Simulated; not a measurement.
# Cu2Se4Sn, r2SCAN: a self-consistent calculation at fixed positions

Program: an electronic-structure code (development build), plane waves with its own PAW datasets. The cell is a known structure type with other elements put in, then strained and with its atoms displaced. It was generated, and needn't be a real material.

## Input

Lengths are in Å, energies in eV and positions fractional. Keys for the starting density, mixing and convergence are left out.

```yaml
crystal:
  lattice:
    - [0.091415, 5.522353, 0.049342]
    - [5.466309, 0.091415, -0.094391]
    - [2.873278, 2.757529, -5.575269]
  atoms:
    - { symbol: Cu, position: [0.521583, 0.500355, 0.006312] }
    - { symbol: Cu, position: [0.181366, 0.739936, 0.545807] }
    - { symbol: Se, position: [0.872267, 0.31874, 0.756634] }
    - { symbol: Se, position: [0.720615, 0.681649, 0.240742] }
    - { symbol: Se, position: [0.34572, 0.916836, 0.773139] }
    - { symbol: Se, position: [0.080605, 0.1208, 0.246604] }
    - { symbol: Sn, position: [0.743527, 0.249114, 0.482057] }
kpoints:
  mp_grid: { grid: [4, 4, 3], shift: [0.0, 0.0, 0.0] }
magnetization:
  spin_polarized: false
scf:
  occupations: { method: tetrahedron }
  lower_state_search: "off"
hamiltonian:
  pseudopotentials: { kind: paw }
  xc: r2scan
basis:
  ecutwfc: 500
```

## Result

- Free energy: -41212.4041 eV per cell, -5887.4863 eV per atom (its zero depends on the PAW datasets)
- Valence electrons: 116
- k-points at the start of the run: 26
- Spin: not polarised

Electrons near each atom are the smooth valence density's integral over a sphere (radii in Å: Cu 1.40, Se 1.40, Sn 1.40). The spheres may overlap, only waves up to 11 Å⁻¹ are summed, and the values aren't ionic charges.

| Atom | Electrons |
|---|---|
| Cu 1 | 18.18 |
| Cu 2 | 18.33 |
| Se 3 | 15.12 |
| Se 4 | 15.13 |
| Se 5 | 15.08 |
| Se 6 | 15.23 |
| Sn 7 | 12.85 |

Long-wave Fourier components of the smooth valence density, as the integral over the cell of the density times exp(-iG·r), in electrons:

| h k l | d, Å | Re | Im |
|---|---|---|---|
| 0 0 1 | 5.550 | -6.98 | 2.81 |
| 1 0 0 | 4.979 | 1.05 | 3.22 |
| 0 1 1 | 4.969 | -12.0 | -2.16 |
| 1 0 1 | 4.906 | -9.94 | 0.73 |
| 0 1 0 | 4.834 | -7.66 | 3.54 |
| 1 1 1 | 3.949 | -5.22 | -0.60 |
| 1 -1 0 | 3.818 | -7.49 | -9.36 |
| 1 1 2 | 3.236 | 43.4 | 37.8 |
| 1 -1 -1 | 3.202 | 33.0 | 49.2 |
| 1 1 0 | 3.200 | 33.8 | -33.9 |
| 0 1 2 | 3.114 | -13.5 | 10.9 |
| 1 0 -1 | 3.100 | -32.1 | 9.99 |
| 1 -1 1 | 3.092 | 37.6 | -42.6 |
| 1 0 2 | 3.047 | -24.8 | -9.42 |

This state isn't known to be the ground state.
